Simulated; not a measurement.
# K2Sb2Al2O7, a composed functional: a self-consistent calculation at fixed positions

Program: an electronic-structure code (development build), plane waves with its own PAW datasets. The cell is strained, with displaced atoms. It was generated, and needn't be a real material.

## Input

Lengths are in Å, energies in eV and positions fractional. Keys for the starting density, mixing and convergence are left out.

```yaml
crystal:
  lattice:
    - [5.652264, -0.0043, -0.001304]
    - [-2.829856, 4.902845, 0.004011]
    - [-0.001862, 0.00554, 8.082383]
  atoms:
    - { symbol: K, position: [0.342976, 0.675121, 0.588334] }
    - { symbol: K, position: [0.659746, 0.326736, 0.406472] }
    - { symbol: Sb, position: [0.319239, 0.6667, 0.148573] }
    - { symbol: Sb, position: [0.668597, 0.335515, 0.844686] }
    - { symbol: Al, position: [0.008144, 0.01313, 0.215573] }
    - { symbol: Al, position: [0.003546, 0.0036, 0.791934] }
    - { symbol: O, position: [0.161722, 0.825855, 0.286689] }
    - { symbol: O, position: [0.168862, 0.341369, 0.296843] }
    - { symbol: O, position: [0.657931, 0.82543, 0.291059] }
    - { symbol: O, position: [0.837796, 0.175436, 0.706675] }
    - { symbol: O, position: [0.330282, 0.167077, 0.708382] }
    - { symbol: O, position: [0.829911, 0.663515, 0.712147] }
    - { symbol: O, position: [0.98566, 0.993411, 0.005318] }
kpoints:
  mp_grid: { grid: [4, 4, 3], shift: [0.0, 0.0, 0.0] }
magnetization:
  spin_polarized: false
scf:
  occupations: { method: fermi_dirac }
  lower_state_search: "off"
hamiltonian:
  pseudopotentials: { kind: paw }
  xc: { exchange: r2scan, correlation: pbe }
basis:
  ecutwfc: 500
```

## Result

- Free energy: -21155.9230 eV per cell, -1627.3787 eV per atom (its zero depends on the PAW datasets)
- Energy extrapolated to zero smearing: -21155.9230 eV per cell
- Valence electrons: 96
- k-points at the start of the run: 26
- Spin: not polarised

Electrons near each atom are the smooth valence density's integral over a sphere (radii in Å: K 1.40, Sb 1.40, Al 1.40, O 0.95). The spheres may overlap, only waves up to 11 Å⁻¹ are summed, and the values aren't ionic charges.

| Atom | Electrons |
|---|---|
| K 1 | 7.84 |
| K 2 | 7.83 |
| Sb 3 | 13.41 |
| Sb 4 | 13.47 |
| Al 5 | 4.49 |
| Al 6 | 4.43 |
| O 7 | 5.86 |
| O 8 | 5.83 |
| O 9 | 5.78 |
| O 10 | 5.82 |
| O 11 | 5.83 |
| O 12 | 5.84 |
| O 13 | 5.88 |

Long-wave Fourier components of the smooth valence density, as the integral over the cell of the density times exp(-iG·r), in electrons:

| h k l | d, Å | Re | Im |
|---|---|---|---|
| 0 0 1 | 8.082 | 0.03 | -0.10 |
| 0 1 0 | 4.901 | -5.22 | 0.40 |
| 1 -1 0 | 4.900 | -5.65 | -0.05 |
| 1 0 0 | 4.893 | -4.22 | -0.09 |
| 0 1 1 | 4.193 | 22.1 | 0.76 |
| 1 -1 -1 | 4.192 | -14.9 | -1.04 |
| 0 1 -1 | 4.188 | -15.1 | 0.90 |
| 1 -1 1 | 4.188 | 21.1 | 0.41 |
| 1 0 1 | 4.186 | -14.1 | -0.46 |
| 1 0 -1 | 4.185 | 23.6 | 0.67 |
| 0 0 2 | 4.041 | -25.4 | -0.29 |
| 0 1 2 | 3.120 | 20.5 | -0.35 |
| 1 -1 -2 | 3.119 | -17.5 | 0.86 |
| 1 0 2 | 3.116 | -19.1 | -1.13 |

This state isn't known to be the ground state.
